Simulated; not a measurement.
# Cu2Ce2Sn2, PBE: a self-consistent calculation at fixed positions

Program: an electronic-structure code (development build), plane waves with its own PAW datasets. The cell is strained, with displaced atoms. It was generated, and needn't be a real material.

## Input

Lengths are in Å, energies in eV and positions fractional. Keys for the starting density, mixing and convergence are left out.

```yaml
crystal:
  lattice:
    - [2.125588, 3.975096, 0.146873]
    - [-2.340616, 4.099243, 0.140134]
    - [0.011565, 0.284369, 8.055657]
  atoms:
    - { symbol: Cu, position: [0.303722, 0.324876, 0.242092] }
    - { symbol: Cu, position: [0.609384, 0.710013, 0.746594] }
    - { symbol: Ce, position: [0.04076, 0.990881, 0.995516] }
    - { symbol: Ce, position: [0.0018, 0.987726, 0.482656] }
    - { symbol: Sn, position: [0.323974, 0.341162, 0.794622] }
    - { symbol: Sn, position: [0.658848, 0.664112, 0.266264] }
kpoints:
  mp_grid: { grid: [5, 5, 3], shift: [0.5, 0.5, 0.0] }
magnetization:
  spin_polarized: false
scf:
  occupations: { method: fermi_dirac }
  lower_state_search: "off"
hamiltonian:
  pseudopotentials: { kind: paw }
  xc: pbe
basis:
  ecutwfc: 420
```

## Result

- Free energy: -38452.1609 eV per cell, -6408.6935 eV per atom (its zero depends on the PAW datasets)
- Energy extrapolated to zero smearing: -38451.8812 eV per cell
- Valence electrons: 90
- k-points at the start of the run: 38
- Spin: not polarised

Electrons near each atom are the smooth valence density's integral over a sphere (radii in Å: Cu 1.40, Ce 1.40, Sn 1.40). The spheres may overlap, only waves up to 11 Å⁻¹ are summed, and the values aren't ionic charges.

| Atom | Electrons |
|---|---|
| Cu 1 | 18.54 |
| Cu 2 | 18.49 |
| Ce 3 | 9.33 |
| Ce 4 | 9.29 |
| Sn 5 | 12.46 |
| Sn 6 | 12.50 |

Long-wave Fourier components of the smooth valence density, as its integral over the cell times exp(-iG·r), in electrons:

| h k l | d, Å | Re | Im |
|---|---|---|---|
| 0 0 1 | 8.040 | 2.83 | -1.25 |
| 1 1 0 | 4.025 | -14.4 | -4.31 |
| 0 0 2 | 4.020 | -37.5 | 7.08 |
| 0 1 0 | 3.996 | -8.66 | 2.36 |
| 1 0 0 | 3.815 | -14.8 | -7.22 |
| 1 1 1 | 3.706 | 7.88 | 5.74 |
| 0 1 1 | 3.622 | -14.6 | -1.56 |
| 0 1 -1 | 3.536 | 12.3 | -6.78 |
| 1 1 -1 | 3.501 | -10.8 | -0.82 |
| 1 0 1 | 3.499 | -9.49 | -11.8 |
| 1 0 -1 | 3.396 | 8.08 | 0.97 |
| 1 1 2 | 2.951 | 29.8 | 2.86 |
| 0 1 2 | 2.877 | 27.2 | -2.76 |
| 1 0 2 | 2.822 | 31.9 | 2.11 |

This state isn't known to be the ground state.
